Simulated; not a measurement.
# C2H4, r2SCAN: a self-consistent calculation at fixed positions

Program: an electronic-structure code (development build), plane waves with its own PAW datasets. The system is an isolated atom, molecule or cluster in a periodic box.

## Input

Lengths are in Å, energies in eV and positions fractional. Keys for the starting density, mixing and convergence are left out.

```yaml
crystal:
  lattice:
    - [12.7265, 0.0, 0.0]
    - [0.0, 10.368504, 0.0]
    - [0.0, 0.0, 12.719234]
  atoms:
    - { symbol: C, position: [0.537012747, 0.487550623, 0.537561701] }
    - { symbol: C, position: [0.470103844, 0.500252758, 0.456000652] }
    - { symbol: H, position: [0.615738834, 0.471649507, 0.51840971] }
    - { symbol: H, position: [0.516225711, 0.50669694, 0.615519315] }
    - { symbol: H, position: [0.489861516, 0.486322974, 0.384480685] }
    - { symbol: H, position: [0.384261166, 0.528350493, 0.480019616] }
kpoints:
  mp_grid: { grid: [1, 1, 1], shift: [0.0, 0.0, 0.0] }
magnetization:
  spin_polarized: false
scf:
  occupations: { method: fermi_dirac }
  lower_state_search: "off"
hamiltonian:
  pseudopotentials: { kind: paw }
  xc: r2scan
basis:
  ecutwfc: 500
```

## Result

- Free energy: -566.3709 eV per cell, -94.3951 eV per atom (its zero depends on the PAW datasets)
- Energy extrapolated to zero smearing: -566.3709 eV per cell
- Valence electrons: 12
- k-points at the start of the run: 1
- Spin: not polarised

Electrons near each atom are the smooth valence density's integral over a sphere (radii in Å: C 1.06, H 0.66). The spheres may overlap, only waves up to 11 Å⁻¹ are summed, and the values aren't ionic charges.

| Atom | Electrons |
|---|---|
| C 1 | 4.63 |
| C 2 | 4.60 |
| H 3 | 0.94 |
| H 4 | 0.93 |
| H 5 | 1.06 |
| H 6 | 0.78 |

Long-wave Fourier components of the smooth valence density, as its integral over the cell times exp(-iG·r), in electrons:

| h k l | d, Å | Re | Im |
|---|---|---|---|
| 1 0 0 | 12.726 | -11.0 | 0.20 |
| 0 0 1 | 12.719 | -10.9 | -0.16 |
| 0 1 0 | 10.368 | -11.4 | -0.34 |
| 1 0 1 | 8.996 | 9.35 | -0.03 |
| 1 0 -1 | 8.996 | 10.7 | -0.35 |
| 1 1 0 | 8.038 | 10.7 | 0.13 |
| 1 -1 0 | 8.038 | 10.2 | -0.51 |
| 0 1 1 | 8.037 | 10.4 | 0.47 |
| 0 1 -1 | 8.037 | 10.3 | 0.16 |
| 1 1 1 | 6.795 | -9.16 | -0.26 |
| 1 1 -1 | 6.795 | -10.3 | 0.02 |
| 1 -1 1 | 6.795 | -8.60 | 0.31 |
| 1 -1 -1 | 6.795 | -9.93 | 0.65 |
| 2 0 0 | 6.363 | 8.53 | -0.35 |

This state isn't known to be the ground state.
